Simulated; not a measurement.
# B2Pt6Na2, PBE: a self-consistent calculation at fixed positions

Program: an electronic-structure code (development build), plane waves with its own PAW datasets. The cell is strained, with displaced atoms. It was generated, and needn't be a real material.

## Input

Lengths are in Å, energies in eV and positions fractional. Keys for the starting density, mixing and convergence are left out.

```yaml
crystal:
  lattice:
    - [2.799238, 4.770361, 0.01758]
    - [-2.694626, 4.709964, 0.049835]
    - [-0.032006, 0.03862, 5.639115]
  atoms:
    - { symbol: B, position: [0.332923, 0.347061, 0.489069] }
    - { symbol: B, position: [0.666826, 0.669118, 0.497903] }
    - { symbol: Pt, position: [0.497212, 0.497159, 0.234463] }
    - { symbol: Pt, position: [0.478355, 0.014031, 0.246621] }
    - { symbol: Pt, position: [0.010937, 0.490698, 0.250602] }
    - { symbol: Pt, position: [0.991928, 0.503037, 0.752444] }
    - { symbol: Pt, position: [0.502218, 0.990703, 0.759836] }
    - { symbol: Pt, position: [0.491788, 0.492763, 0.741363] }
    - { symbol: Na, position: [0.02204, 0.986719, 0.010085] }
    - { symbol: Na, position: [0.008631, 0.99874, 0.508159] }
kpoints:
  mp_grid: { grid: [4, 4, 3], shift: [0.5, 0.0, 0.0] }
magnetization:
  spin_polarized: false
scf:
  occupations: { method: fermi_dirac }
  lower_state_search: "off"
hamiltonian:
  pseudopotentials: { kind: paw }
  xc: pbe
basis:
  ecutwfc: 420
```

## Result

- Free energy: -78426.6641 eV per cell, -7842.6664 eV per atom (its zero depends on the PAW datasets)
- Energy extrapolated to zero smearing: -78426.6001 eV per cell
- Valence electrons: 132
- k-points at the start of the run: 24
- Spin: not polarised

Electrons near each atom are the smooth valence density's integral over a sphere (radii in Å: B 1.15, Pt 1.40, Na 1.40). The spheres may overlap, only waves up to 11 Å⁻¹ are summed, and the values aren't ionic charges.

| Atom | Electrons |
|---|---|
| B 1 | 3.56 |
| B 2 | 3.34 |
| Pt 3 | 17.21 |
| Pt 4 | 17.25 |
| Pt 5 | 17.25 |
| Pt 6 | 17.16 |
| Pt 7 | 17.16 |
| Pt 8 | 17.25 |
| Na 9 | 8.47 |
| Na 10 | 8.43 |

Long-wave Fourier components of the smooth valence density, as its integral over the cell times exp(-iG·r), in electrons:

| h k l | d, Å | Re | Im |
|---|---|---|---|
| 0 0 1 | 5.638 | -2.59 | -0.26 |
| 1 0 0 | 4.799 | -15.8 | -4.56 |
| 1 1 0 | 4.739 | -15.6 | -0.41 |
| 0 1 0 | 4.707 | -15.8 | -1.09 |
| 1 0 -1 | 3.660 | 3.38 | -0.48 |
| 1 1 1 | 3.653 | 0.81 | -0.24 |
| 1 0 1 | 3.649 | -2.86 | -0.71 |
| 0 1 1 | 3.644 | -0.33 | 0.45 |
| 1 1 -1 | 3.603 | 1.20 | -0.20 |
| 0 1 -1 | 3.583 | 4.68 | 0.53 |
| 0 0 2 | 2.819 | -45.4 | -3.15 |
| 2 1 0 | 2.765 | -5.18 | -1.96 |
| 1 -1 0 | 2.746 | -4.78 | -2.54 |
| 1 2 0 | 2.713 | -4.67 | -2.27 |

This state isn't known to be the ground state.
